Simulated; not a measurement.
# Nb3Er3In3, r2SCAN: a self-consistent calculation at fixed positions

Program: an electronic-structure code (development build), plane waves with its own PAW datasets. The cell is a known structure type with other elements put in, at an estimated volume. It was generated, and needn't be a real material.

## Input

Lengths are in Å, energies in eV and positions fractional. Keys for the starting density, mixing and convergence are left out.

```yaml
crystal:
  lattice:
    - [7.50961255, 0.0, 0.0]
    - [-3.75480628, 6.50351875, 0.0]
    - [0.0, 0.0, 3.76026257]
  atoms:
    - { symbol: Nb, position: [0.3333, 0.6667, 0.0] }
    - { symbol: Nb, position: [0.6667, 0.3333, 0.0] }
    - { symbol: Er, position: [0.585, 0.0, 0.5] }
    - { symbol: Er, position: [0.415, 0.415, 0.5] }
    - { symbol: Er, position: [0.0, 0.585, 0.5] }
    - { symbol: Nb, position: [0.0, 0.0, 0.5] }
    - { symbol: In, position: [0.245, 0.0, 0.0] }
    - { symbol: In, position: [0.755, 0.755, 0.0] }
    - { symbol: In, position: [0.0, 0.245, 0.0] }
kpoints:
  mp_grid: { grid: [3, 3, 5], shift: [0.0, 0.0, 0.0] }
magnetization:
  spin_polarized: false
scf:
  occupations: { method: fermi_dirac }
  lower_state_search: standard
hamiltonian:
  pseudopotentials: { kind: paw }
  xc: r2scan
basis:
  ecutwfc: 500
```

## Result

- Free energy: -66812.4828 eV per cell, -7423.6092 eV per atom (its zero depends on the PAW datasets)
- Energy extrapolated to zero smearing: -66811.9654 eV per cell
- Valence electrons: 144
- k-points at the start of the run: 23 (the crystal's symmetry wasn't imposed)
- Spin: not polarised

Electrons near each atom are the smooth valence density's integral over a sphere (radii in Å: Nb 1.40, Er 1.40, In 1.40). The spheres may overlap, only waves up to 11 Å⁻¹ are summed, and the values aren't ionic charges.

| Atom | Electrons |
|---|---|
| Nb 1 | 11.45 |
| Nb 2 | 11.45 |
| Er 3 | 20.21 |
| Er 4 | 20.21 |
| Er 5 | 20.21 |
| Nb 6 | 11.77 |
| In 7 | 11.88 |
| In 8 | 11.88 |
| In 9 | 11.88 |

Long-wave Fourier components of the smooth valence density, as its integral over the cell times exp(-iG·r), in electrons:

| h k l | d, Å | Re | Im |
|---|---|---|---|
| 0 1 0 | 6.503 | -2.18 | 0.00 |
| 1 -1 0 | 6.503 | -2.19 | 0.00 |
| 1 0 0 | 6.503 | -2.18 | 0.00 |
| 0 0 1 | 3.760 | -14.2 | 0.00 |
| 1 -2 0 | 3.755 | -3.57 | 13.7 |
| 1 1 0 | 3.755 | -3.57 | 13.7 |
| 2 -1 0 | 3.755 | -3.57 | -13.7 |
| 0 1 1 | 3.255 | 4.85 | 0.00 |
| 0 1 -1 | 3.255 | 4.85 | 0.00 |
| 1 -1 1 | 3.255 | 4.85 | 0.00 |
| 1 -1 -1 | 3.255 | 4.85 | 0.00 |
| 1 0 1 | 3.255 | 4.86 | 0.00 |
| 1 0 -1 | 3.255 | 4.85 | 0.00 |
| 0 2 0 | 3.252 | 21.9 | 0.00 |

This state isn't known to be the ground state.
